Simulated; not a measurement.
# Ir4Gd2, a composed functional: a self-consistent calculation at fixed positions

Program: an electronic-structure code (development build), plane waves with its own PAW datasets. The cell is a known structure type with other elements put in, at an estimated volume. It was generated, and needn't be a real material.

## Input

Lengths are in Å, energies in eV and positions fractional. Keys for the starting density, mixing and convergence are left out.

```yaml
crystal:
  lattice:
    - [0.0, 3.82949, 3.82949]
    - [3.82949, 0.0, 3.82949]
    - [3.82949, 3.82949, 0.0]
  atoms:
    - { symbol: Ir, position: [0.625, 0.625, 0.625] }
    - { symbol: Ir, position: [0.125, 0.625, 0.625] }
    - { symbol: Ir, position: [0.625, 0.625, 0.125] }
    - { symbol: Ir, position: [0.625, 0.125, 0.625] }
    - { symbol: Gd, position: [0.0, 0.0, 0.0] }
    - { symbol: Gd, position: [0.25, 0.25, 0.25] }
kpoints:
  mp_grid: { grid: [4, 4, 4], shift: [0.0, 0.0, 0.0] }
magnetization:
  spin_polarized: false
scf:
  occupations: { method: fermi_dirac }
  lower_state_search: "off"
hamiltonian:
  pseudopotentials: { kind: paw }
  xc: { exchange: { rpbe: 0.62, slater: 0.38 }, correlation: lda }
basis:
  ecutwfc: 420
```

## Result

- Free energy: -66187.9198 eV per cell, -11031.3200 eV per atom (its zero depends on the PAW datasets)
- Energy extrapolated to zero smearing: -66187.1067 eV per cell
- Valence electrons: 104
- k-points at the start of the run: 8
- Spin: not polarised

Electrons near each atom are the smooth valence density's integral over a sphere (radii in Å: Ir 1.40, Gd 1.40). The spheres may overlap, only waves up to 11 Å⁻¹ are summed, and the values aren't ionic charges.

| Atom | Electrons |
|---|---|
| Ir 1 | 16.04 |
| Ir 2 | 16.04 |
| Ir 3 | 16.04 |
| Ir 4 | 16.04 |
| Gd 5 | 15.93 |
| Gd 6 | 15.93 |

Long-wave Fourier components of the smooth valence density, as its integral over the cell times exp(-iG·r), in electrons:

| h k l | d, Å | Re | Im |
|---|---|---|---|
| 0 0 1 | 4.422 | -4.97 | 4.97 |
| 0 1 0 | 4.422 | -4.97 | 4.97 |
| 1 0 0 | 4.422 | -4.97 | 4.97 |
| 1 1 1 | 4.422 | -4.97 | -4.97 |
| 0 1 -1 | 2.708 | 19.0 | 0.00 |
| 1 0 -1 | 2.708 | 19.0 | 0.00 |
| 1 1 2 | 2.708 | 19.0 | 0.00 |
| 1 -1 0 | 2.708 | 19.0 | 0.00 |
| 1 2 1 | 2.708 | 19.0 | 0.00 |
| 2 1 1 | 2.708 | 19.0 | 0.00 |
| 0 1 2 | 2.309 | 18.3 | 18.3 |
| 0 2 1 | 2.309 | 18.3 | 18.3 |
| 1 0 2 | 2.309 | 18.3 | 18.3 |
| 1 1 -1 | 2.309 | 18.3 | -18.3 |

This state isn't known to be the ground state.
